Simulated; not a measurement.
# Si4Fe2V4, PBE: a self-consistent calculation at fixed positions

Program: an electronic-structure code (development build), plane waves with its own PAW datasets. The cell is a known structure type with other elements put in, then strained and with its atoms displaced. It was generated, and needn't be a real material.

## Input

Lengths are in Å, energies in eV and positions fractional. Keys for the starting density, mixing and convergence are left out.

```yaml
crystal:
  lattice:
    - [6.051334, 0.00816, 0.011608]
    - [0.00816, 5.961092, -0.043981]
    - [0.006451, -0.024441, 3.446469]
  atoms:
    - { symbol: Si, position: [0.380192, 0.882081, 0.019507] }
    - { symbol: Si, position: [0.121578, 0.439007, 0.979195] }
    - { symbol: Si, position: [0.606934, 0.090448, 0.039859] }
    - { symbol: Si, position: [0.881074, 0.617996, 0.040452] }
    - { symbol: Fe, position: [0.008423, 0.012822, 0.03804] }
    - { symbol: Fe, position: [0.49456, 0.498003, 0.001433] }
    - { symbol: V, position: [0.161483, 0.693325, 0.543306] }
    - { symbol: V, position: [0.304655, 0.213348, 0.487263] }
    - { symbol: V, position: [0.825352, 0.311454, 0.518603] }
    - { symbol: V, position: [0.678082, 0.815823, 0.502717] }
kpoints:
  mp_grid: { grid: [3, 3, 5], shift: [0.5, 0.0, 0.5] }
magnetization:
  spin_polarized: false
scf:
  occupations: { method: fermi_dirac, width: 0.019 }
  lower_state_search: "off"
hamiltonian:
  pseudopotentials: { kind: paw }
  xc: pbe
basis:
  ecutwfc: 420
```

## Result

- Free energy: -23151.6326 eV per cell, -2315.1633 eV per atom (its zero depends on the PAW datasets)
- Energy extrapolated to zero smearing: -23151.6219 eV per cell
- Valence electrons: 100
- k-points at the start of the run: 23
- Spin: not polarised

Electrons near each atom are the smooth valence density's integral over a sphere (radii in Å: Si 1.40, Fe 1.40, V 1.40). The spheres may overlap, only waves up to 11 Å⁻¹ are summed, and the values aren't ionic charges.

| Atom | Electrons |
|---|---|
| Si 1 | 4.47 |
| Si 2 | 4.79 |
| Si 3 | 4.44 |
| Si 4 | 4.62 |
| Fe 5 | 15.93 |
| Fe 6 | 16.02 |
| V 7 | 12.77 |
| V 8 | 12.39 |
| V 9 | 12.35 |
| V 10 | 12.58 |

Long-wave Fourier components of the smooth valence density, as its integral over the cell times exp(-iG·r), in electrons:

| h k l | d, Å | Re | Im |
|---|---|---|---|
| 1 0 0 | 6.051 | 2.26 | -1.52 |
| 0 1 0 | 5.961 | -1.42 | -0.58 |
| 1 1 0 | 4.252 | 14.2 | 0.68 |
| 1 -1 0 | 4.241 | 16.4 | 1.81 |
| 0 0 1 | 3.446 | -5.80 | -0.86 |
| 2 0 0 | 3.026 | 3.29 | -2.47 |
| 0 1 -1 | 3.002 | 2.25 | 4.21 |
| 1 0 1 | 2.999 | -1.42 | -1.89 |
| 1 0 -1 | 2.990 | -2.55 | -0.80 |
| 0 2 0 | 2.980 | -0.93 | 0.99 |
| 0 1 1 | 2.965 | -1.82 | -4.15 |
| 2 1 0 | 2.701 | 20.3 | -1.65 |
| 2 -1 0 | 2.695 | -21.0 | -4.44 |
| 1 -1 1 | 2.692 | 22.1 | -6.13 |

This state isn't known to be the ground state.
